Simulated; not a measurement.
# NaKYb2S4, r2SCAN: a self-consistent calculation at fixed positions

Program: an electronic-structure code (development build), plane waves with its own PAW datasets. The cell is a crystal's, with a point defect. It was generated, and needn't be a real material.

## Input

Lengths are in Å, energies in eV and positions fractional. Keys for the starting density, mixing and convergence are left out.

```yaml
crystal:
  lattice:
    - [5.751643, 3.280243, -0.014663]
    - [-1.939979, 3.319671, -0.00095]
    - [-0.001201, -2.215817, 6.90168]
  atoms:
    - { symbol: Na, position: [0.041382, 0.006374, 0.991226] }
    - { symbol: K, position: [0.506774, 0.47989, 0.978763] }
    - { symbol: Yb, position: [0.242061, 0.680047, 0.473628] }
    - { symbol: Yb, position: [0.762849, 0.315542, 0.510298] }
    - { symbol: S, position: [0.109308, 0.375916, 0.705807] }
    - { symbol: S, position: [0.624687, 0.76983, 0.705848] }
    - { symbol: S, position: [0.395831, 0.208303, 0.308878] }
    - { symbol: S, position: [0.887685, 0.635572, 0.265321] }
kpoints:
  mp_grid: { grid: [3, 5, 3], shift: [0.0, 0.0, 0.0] }
magnetization:
  spin_polarized: false
scf:
  occupations: { method: fermi_dirac }
  lower_state_search: standard
hamiltonian:
  pseudopotentials: { kind: paw }
  xc: r2scan
basis:
  ecutwfc: 500
```

## Result

- Free energy: -34278.4082 eV per cell, -4284.8010 eV per atom (its zero depends on the PAW datasets)
- Energy extrapolated to zero smearing: -34278.2144 eV per cell
- Valence electrons: 90
- k-points at the start of the run: 23
- Spin: not polarised

Electrons near each atom are the smooth valence density's integral over a sphere (radii in Å: Na 1.40, K 1.40, Yb 1.40, S 1.32). The spheres may overlap, only waves up to 11 Å⁻¹ are summed, and the values aren't ionic charges.

| Atom | Electrons |
|---|---|
| Na 1 | 8.23 |
| K 2 | 7.94 |
| Yb 3 | 22.31 |
| Yb 4 | 22.33 |
| S 5 | 5.50 |
| S 6 | 5.58 |
| S 7 | 5.61 |
| S 8 | 5.42 |

Long-wave Fourier components of the smooth valence density, as its integral over the cell times exp(-iG·r), in electrons:

| h k l | d, Å | Re | Im |
|---|---|---|---|
| 0 0 1 | 6.899 | -32.7 | -0.72 |
| 1 0 0 | 6.533 | 3.25 | -1.21 |
| 1 0 -1 | 5.182 | 3.37 | -0.84 |
| 1 0 1 | 4.401 | -5.34 | -1.58 |
| 0 1 -1 | 3.704 | 14.4 | 0.23 |
| 0 1 0 | 3.703 | -17.5 | -0.98 |
| 0 0 2 | 3.449 | 35.2 | 5.10 |
| 1 -1 0 | 3.298 | -17.3 | -1.92 |
| 1 0 -2 | 3.278 | -6.13 | 0.38 |
| 1 1 -1 | 3.269 | -21.7 | -1.14 |
| 2 0 0 | 3.267 | -20.7 | -2.93 |
| 1 -1 1 | 3.177 | 33.5 | -0.36 |
| 2 0 -1 | 3.157 | 32.8 | -6.68 |
| 1 1 0 | 3.150 | 31.0 | -1.46 |

This state isn't known to be the ground state.
